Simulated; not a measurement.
# Ba2Al2Ge2H2, r2SCAN: a self-consistent calculation at fixed positions

Program: an electronic-structure code (development build), plane waves with its own PAW datasets. The cell is strained, with displaced atoms. It was generated, and needn't be a real material.

## Input

Lengths are in Å, energies in eV and positions fractional. Keys for the starting density, mixing and convergence are left out.

```yaml
crystal:
  lattice:
    - [2.04101, 3.767203, -5.158004]
    - [-2.227601, 3.877549, 0.001889]
    - [2.093725, 3.802874, 5.205691]
  atoms:
    - { symbol: Ba, position: [0.016448, 0.98236, 0.009441] }
    - { symbol: Ba, position: [0.503825, 0.001058, 0.511326] }
    - { symbol: Al, position: [0.056814, 0.690057, 0.600725] }
    - { symbol: Al, position: [0.566679, 0.661466, 0.103307] }
    - { symbol: Ge, position: [0.438779, 0.312225, 0.899424] }
    - { symbol: Ge, position: [0.939287, 0.318577, 0.387227] }
    - { symbol: H, position: [0.410113, 0.68221, 0.264895] }
    - { symbol: H, position: [0.894985, 0.66468, 0.779679] }
kpoints:
  mp_grid: { grid: [3, 5, 3], shift: [0.5, 0.5, 0.5] }
magnetization:
  spin_polarized: false
scf:
  occupations: { method: fermi_dirac }
  lower_state_search: "off"
hamiltonian:
  pseudopotentials: { kind: paw }
  xc: r2scan
basis:
  ecutwfc: 500
```

## Result

- Free energy: -21652.2451 eV per cell, -2706.5306 eV per atom (its zero depends on the PAW datasets)
- Energy extrapolated to zero smearing: -21652.2446 eV per cell
- Valence electrons: 56
- k-points at the start of the run: 23
- Spin: not polarised

Electrons near each atom are the smooth valence density's integral over a sphere (radii in Å: Ba 1.40, Al 1.40, Ge 1.40, H 0.66). The spheres may overlap, only waves up to 11 Å⁻¹ are summed, and the values aren't ionic charges.

| Atom | Electrons |
|---|---|
| Ba 1 | 7.39 |
| Ba 2 | 7.39 |
| Al 3 | 2.14 |
| Al 4 | 2.25 |
| Ge 5 | 13.07 |
| Ge 6 | 13.11 |
| H 7 | 0.73 |
| H 8 | 0.69 |

Long-wave Fourier components of the smooth valence density, as its integral over the cell times exp(-iG·r), in electrons:

| h k l | d, Å | Re | Im |
|---|---|---|---|
| 0 0 1 | 6.034 | 0.69 | -0.71 |
| 1 0 0 | 5.964 | -0.03 | -0.43 |
| 1 0 -1 | 5.181 | -12.3 | 4.75 |
| 0 1 1 | 4.107 | -0.59 | 0.61 |
| 1 1 0 | 4.105 | -0.42 | 0.06 |
| 1 1 1 | 3.829 | -5.62 | 13.8 |
| 0 1 0 | 3.814 | -0.83 | -16.5 |
| 1 0 1 | 3.678 | -3.26 | -17.0 |
| 1 0 -2 | 3.142 | -1.06 | -1.43 |
| 2 0 -1 | 3.112 | -0.08 | 0.36 |
| 0 1 2 | 3.090 | 24.2 | -13.2 |
| 1 1 -1 | 3.080 | 21.1 | 16.2 |
| 2 1 0 | 3.069 | 12.7 | -18.2 |
| 1 -1 -1 | 3.063 | 8.14 | -19.3 |

This state isn't known to be the ground state.
